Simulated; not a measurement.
# I6Rb2Pd, a composed functional: a self-consistent calculation at fixed positions

Program: an electronic-structure code (development build), plane waves with its own PAW datasets. The cell is a slab in vacuum. It was generated, and needn't be a real material.

## Input

Lengths are in Å, energies in eV and positions fractional. Keys for the starting density, mixing and convergence are left out.

```yaml
crystal:
  lattice:
    - [7.658925, 0.0, 0.0]
    - [-2.590758, -7.315754, 0.0]
    - [0.0, 0.0, 20.54610636]
  atoms:
    - { symbol: I, position: [0.10761, 0.896828, 0.41370369] }
    - { symbol: I, position: [0.42666, 0.612257, 0.58629631] }
    - { symbol: I, position: [0.620269, 0.391672, 0.46073079] }
    - { symbol: I, position: [0.832886, 0.196229, 0.58462245] }
    - { symbol: Rb, position: [0.618354, 0.895142, 0.4295528] }
    - { symbol: Rb, position: [0.119937, 0.409293, 0.4326148] }
    - { symbol: I, position: [0.975858, 0.742925, 0.5798183] }
    - { symbol: I, position: [0.271896, 0.052275, 0.57979854] }
    - { symbol: Pd, position: [0.628749, 0.407285, 0.58325138] }
kpoints:
  mp_grid: { grid: [3, 3, 1], shift: [0.0, 0.5, 0.0] }
magnetization:
  spin_polarized: false
scf:
  occupations: { method: gaussian, width: 0.0215 }
  lower_state_search: "off"
hamiltonian:
  pseudopotentials: { kind: paw }
  xc: { exchange: b88, correlation: pbe }
efield:
  axis: 3
  dipole_correction: true
  amplitude: -0.2
basis:
  ecutwfc: 420
```

## Result

- Free energy: -58764.7607 eV per cell, -6529.4179 eV per atom (its zero depends on the PAW datasets)
- Energy extrapolated to zero smearing: -58764.7607 eV per cell
- Valence electrons: 138
- k-points at the start of the run: 5
- Spin: not polarised

Electrons near each atom are the smooth valence density's integral over a sphere (radii in Å: I 1.40, Rb 1.40, Pd 1.40). The spheres may overlap, only waves up to 11 Å⁻¹ are summed, and the values aren't ionic charges.

| Atom | Electrons |
|---|---|
| I 1 | 15.12 |
| I 2 | 15.11 |
| I 3 | 15.12 |
| I 4 | 15.09 |
| Rb 5 | 7.44 |
| Rb 6 | 7.44 |
| I 7 | 15.05 |
| I 8 | 15.04 |
| Pd 9 | 17.26 |

Long-wave Fourier components of the smooth valence density, as its integral over the cell times exp(-iG·r), in electrons:

| h k l | d, Å | Re | Im |
|---|---|---|---|
| 0 0 1 | 20.546 | -120 | 22.3 |
| 0 0 2 | 10.273 | 73.9 | -36.2 |
| 0 1 0 | 7.316 | -6.39 | -2.91 |
| 1 0 0 | 7.220 | -3.45 | 6.23 |
| 0 1 1 | 6.892 | 11.3 | -3.55 |
| 0 1 -1 | 6.892 | 2.16 | 10.7 |
| 0 0 3 | 6.849 | -15.3 | 37.1 |
| 1 0 1 | 6.811 | -1.37 | -12.5 |
| 1 0 -1 | 6.811 | 9.39 | -0.35 |
| 1 -1 0 | 6.296 | 6.15 | -35.6 |
| 1 -1 1 | 6.019 | -1.78 | 32.2 |
| 1 -1 -1 | 6.019 | -8.90 | 31.4 |
| 0 1 2 | 5.959 | -14.4 | 5.85 |
| 0 1 -2 | 5.959 | -0.41 | -16.1 |

This state isn't known to be the ground state.
